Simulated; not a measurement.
# Co2, PBEsol: a self-consistent calculation at fixed positions

Program: an electronic-structure code (development build), plane waves with its own PAW datasets. The cell is a known structure type with other elements put in, at an estimated volume. It was generated, and needn't be a real material.

## Input

Lengths are in Å, energies in eV and positions fractional. Keys for the starting density, mixing and convergence are left out.

```yaml
crystal:
  lattice:
    - [2.44102015, 0.0, 0.0]
    - [-1.22051007, 2.11398546, 0.0]
    - [0.0, 0.0, 3.95445264]
  atoms:
    - { symbol: Co, position: [0.333333333, 0.666666667, 0.25], spin: 1.75, spin_axis: [-0.08031, 0.43179, -0.89839] }
    - { symbol: Co, position: [0.666666667, 0.333333333, 0.75], spin: 1.75, spin_axis: [-0.71122, -0.62639, 0.31907] }
kpoints:
  mp_grid: { grid: [8, 8, 5], shift: [0.0, 0.0, 0.0] }
magnetization:
  noncollinear: true
  spin_orbit: false
scf:
  occupations: { method: fermi_dirac, width: 0.0294 }
hamiltonian:
  pseudopotentials: { kind: paw }
  xc: pbesol
basis:
  ecutwfc: 420
```

## Result

The moments were held by a constraint that the input above leaves out: spin_locking {"lock_directions": true}.

- Free energy: -10185.6482 eV per cell, -5092.8241 eV per atom (its zero depends on the PAW datasets)
- Energy extrapolated to zero smearing: -10185.6410 eV per cell
- Valence electrons: 34
- k-points at the start of the run: 30
- Spin: spinor wavefunctions
- Total spin moment of the cell: about (-0.7, -0.2, -0.5) μB

Electrons near each atom are the smooth valence density's integral over a sphere (radii in Å: Co 1.39). The spheres may overlap, only waves up to 11 Å⁻¹ are summed, and the values aren't ionic charges. The spin moments are the program's own, under a smooth weight round each atom that overlaps its neighbours', so an atom can show some of a neighbour's spin and they needn't add up to the total.

| Atom | Electrons | Spin moment (x, y, z), μB |
|---|---|---|
| Co 1 | 17.29 | -0.08, 0.40, -0.84 |
| Co 2 | 17.29 | -0.67, -0.59, 0.29 |

Long-wave Fourier components of the smooth valence density, as its integral over the cell times exp(-iG·r), in electrons:

| h k l | d, Å | Re | Im |
|---|---|---|---|
| 1 0 0 | 2.114 | -9.95 | 0.00 |
| 1 -1 0 | 2.114 | -9.95 | 0.00 |
| 0 1 0 | 2.114 | -9.95 | 0.00 |
| 0 0 2 | 1.977 | -18.9 | 0.00 |
| 0 1 1 | 1.864 | 15.4 | 0.00 |
| 0 1 -1 | 1.864 | -15.4 | 0.00 |
| 1 0 1 | 1.864 | -15.4 | 0.00 |
| 1 0 -1 | 1.864 | 15.4 | 0.00 |
| 1 -1 1 | 1.864 | 15.4 | 0.00 |
| 1 -1 -1 | 1.864 | -15.4 | 0.00 |
| 1 0 2 | 1.444 | 6.72 | 0.00 |
| 1 0 -2 | 1.444 | 6.72 | 0.00 |
| 1 -1 2 | 1.444 | 6.72 | 0.00 |
| 1 -1 -2 | 1.444 | 6.72 | 0.00 |
